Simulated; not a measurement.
# Pd4Dy4, PBE: a self-consistent calculation at fixed positions

Program: an electronic-structure code (development build), plane waves with its own PAW datasets. The cell is strained, with displaced atoms. It was generated, and needn't be a real material.

## Input

Lengths are in Å, energies in eV and positions fractional. Keys for the starting density, mixing and convergence are left out.

```yaml
crystal:
  lattice:
    - [3.592969, -0.040673, -3.532553]
    - [-0.036874, 7.001695, 0.044472]
    - [3.544745, 0.003799, 3.484328]
  atoms:
    - { symbol: Pd, position: [0.003432, 0.244865, 0.510175] }
    - { symbol: Pd, position: [0.985785, 0.737591, 0.469492] }
    - { symbol: Pd, position: [0.493867, 0.247665, 0.01367] }
    - { symbol: Pd, position: [0.486786, 0.742902, 0.009477] }
    - { symbol: Dy, position: [0.99094, 0.015462, 0.016577] }
    - { symbol: Dy, position: [0.009887, 0.496833, 0.012345] }
    - { symbol: Dy, position: [0.50629, 0.99956, 0.51347] }
    - { symbol: Dy, position: [0.513676, 0.498795, 0.500871] }
kpoints:
  mp_grid: { grid: [4, 3, 4], shift: [0.0, 0.0, 0.0] }
magnetization:
  spin_polarized: false
scf:
  occupations: { method: fermi_dirac }
  lower_state_search: "off"
hamiltonian:
  pseudopotentials: { kind: paw }
  xc: pbe
basis:
  ecutwfc: 420
```

## Result

- Free energy: -70304.9048 eV per cell, -8788.1131 eV per atom (its zero depends on the PAW datasets)
- Energy extrapolated to zero smearing: -70303.2936 eV per cell
- Valence electrons: 152
- k-points at the start of the run: 26
- Spin: not polarised

Electrons near each atom are the smooth valence density's integral over a sphere (radii in Å: Pd 1.40, Dy 1.40). The spheres may overlap, only waves up to 11 Å⁻¹ are summed, and the values aren't ionic charges.

| Atom | Electrons |
|---|---|
| Pd 1 | 17.29 |
| Pd 2 | 17.27 |
| Pd 3 | 17.29 |
| Pd 4 | 17.26 |
| Dy 5 | 17.93 |
| Dy 6 | 17.94 |
| Dy 7 | 17.91 |
| Dy 8 | 17.93 |

Long-wave Fourier components of the smooth valence density, as the integral over the cell of the density times exp(-iG·r), in electrons:

| h k l | d, Å | Re | Im |
|---|---|---|---|
| 0 1 0 | 7.001 | -1.34 | -2.25 |
| 1 0 0 | 5.037 | 0.02 | 1.17 |
| 0 0 1 | 4.970 | 0.15 | -5.68 |
| 1 -1 0 | 4.121 | 0.54 | 2.78 |
| 1 1 0 | 4.058 | -1.19 | -0.70 |
| 0 1 1 | 4.056 | 3.19 | -0.34 |
| 0 1 -1 | 4.049 | -2.88 | -2.46 |
| 1 0 1 | 3.568 | 4.06 | -7.93 |
| 1 0 -1 | 3.508 | 3.86 | -0.73 |
| 0 2 0 | 3.501 | 3.77 | -6.29 |
| 1 -1 1 | 3.193 | -4.33 | 2.25 |
| 1 1 1 | 3.166 | 6.08 | -0.04 |
| 1 -1 -1 | 3.152 | 2.05 | 4.94 |
| 1 1 -1 | 3.121 | -0.63 | 1.99 |

This state isn't known to be the ground state. Spin polarisation was switched off, and a magnetic state may lie much lower.
